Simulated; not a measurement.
# Ge2V2O8, r2SCAN: a self-consistent calculation at fixed positions

Program: an electronic-structure code (development build), plane waves with its own PAW datasets. The cell is a known structure type with other elements put in, at an estimated volume. It was generated, and needn't be a real material.

## Input

Lengths are in Å, energies in eV and positions fractional. Keys for the starting density, mixing and convergence are left out.

```yaml
crystal:
  lattice:
    - [-3.30948378, 3.30948378, 2.99469817]
    - [3.30948378, -3.30948378, 2.99469817]
    - [3.30948378, 3.30948378, -2.99469817]
  atoms:
    - { symbol: Ge, position: [0.375, 0.625, 0.75] }
    - { symbol: Ge, position: [0.625, 0.375, 0.25] }
    - { symbol: V, position: [0.875, 0.125, 0.75] }
    - { symbol: V, position: [0.125, 0.875, 0.25] }
    - { symbol: O, position: [0.2611, 0.1953, 0.0658] }
    - { symbol: O, position: [0.1953, 0.6295, 0.9342] }
    - { symbol: O, position: [0.6295, 0.1953, 0.4342] }
    - { symbol: O, position: [0.1953, 0.2611, 0.5658] }
    - { symbol: O, position: [0.7389, 0.8047, 0.9342] }
    - { symbol: O, position: [0.8047, 0.7389, 0.4342] }
    - { symbol: O, position: [0.3705, 0.8047, 0.5658] }
    - { symbol: O, position: [0.8047, 0.3705, 0.0658] }
kpoints:
  mp_grid: { grid: [4, 4, 4], shift: [0.0, 0.0, 0.0] }
magnetization:
  spin_polarized: false
scf:
  occupations: { method: fermi_dirac }
  lower_state_search: "off"
hamiltonian:
  pseudopotentials: { kind: paw }
  xc: r2scan
basis:
  ecutwfc: 500
```

## Result

- Free energy: -18986.3118 eV per cell, -1582.1927 eV per atom (its zero depends on the PAW datasets)
- Energy extrapolated to zero smearing: -18986.1374 eV per cell
- Valence electrons: 102
- k-points at the start of the run: 13
- Spin: not polarised

Electrons near each atom are the smooth valence density's integral over a sphere (radii in Å: Ge 1.40, V 1.40, O 0.95). The spheres may overlap, only waves up to 11 Å⁻¹ are summed, and the values aren't ionic charges.

| Atom | Electrons |
|---|---|
| Ge 1 | 16.90 |
| Ge 2 | 16.90 |
| V 3 | 11.85 |
| V 4 | 11.85 |
| O 5 | 5.85 |
| O 6 | 5.85 |
| O 7 | 5.85 |
| O 8 | 5.85 |
| O 9 | 5.85 |
| O 10 | 5.85 |
| O 11 | 5.85 |
| O 12 | 5.85 |

Long-wave Fourier components of the smooth valence density, as its integral over the cell times exp(-iG·r), in electrons:

| h k l | d, Å | Re | Im |
|---|---|---|---|
| 0 1 0 | 4.441 | -2.59 | 0.00 |
| 0 1 -1 | 4.441 | 2.59 | 0.00 |
| 1 0 0 | 4.441 | -2.59 | 0.00 |
| 1 0 -1 | 4.441 | -2.59 | 0.00 |
| 1 -1 -1 | 3.309 | 43.0 | 0.00 |
| 1 -1 1 | 3.309 | -43.0 | 0.00 |
| 0 1 1 | 2.654 | -12.2 | 0.00 |
| 0 1 -2 | 2.654 | 12.2 | 0.00 |
| 1 0 1 | 2.654 | 12.2 | 0.00 |
| 1 0 -2 | 2.654 | 12.2 | 0.00 |
| 1 -2 0 | 2.654 | 12.2 | 0.00 |
| 1 -2 1 | 2.654 | 12.2 | 0.00 |
| 2 -1 0 | 2.654 | 12.2 | 0.00 |
| 2 -1 -1 | 2.654 | -12.2 | 0.00 |

This state isn't known to be the ground state.
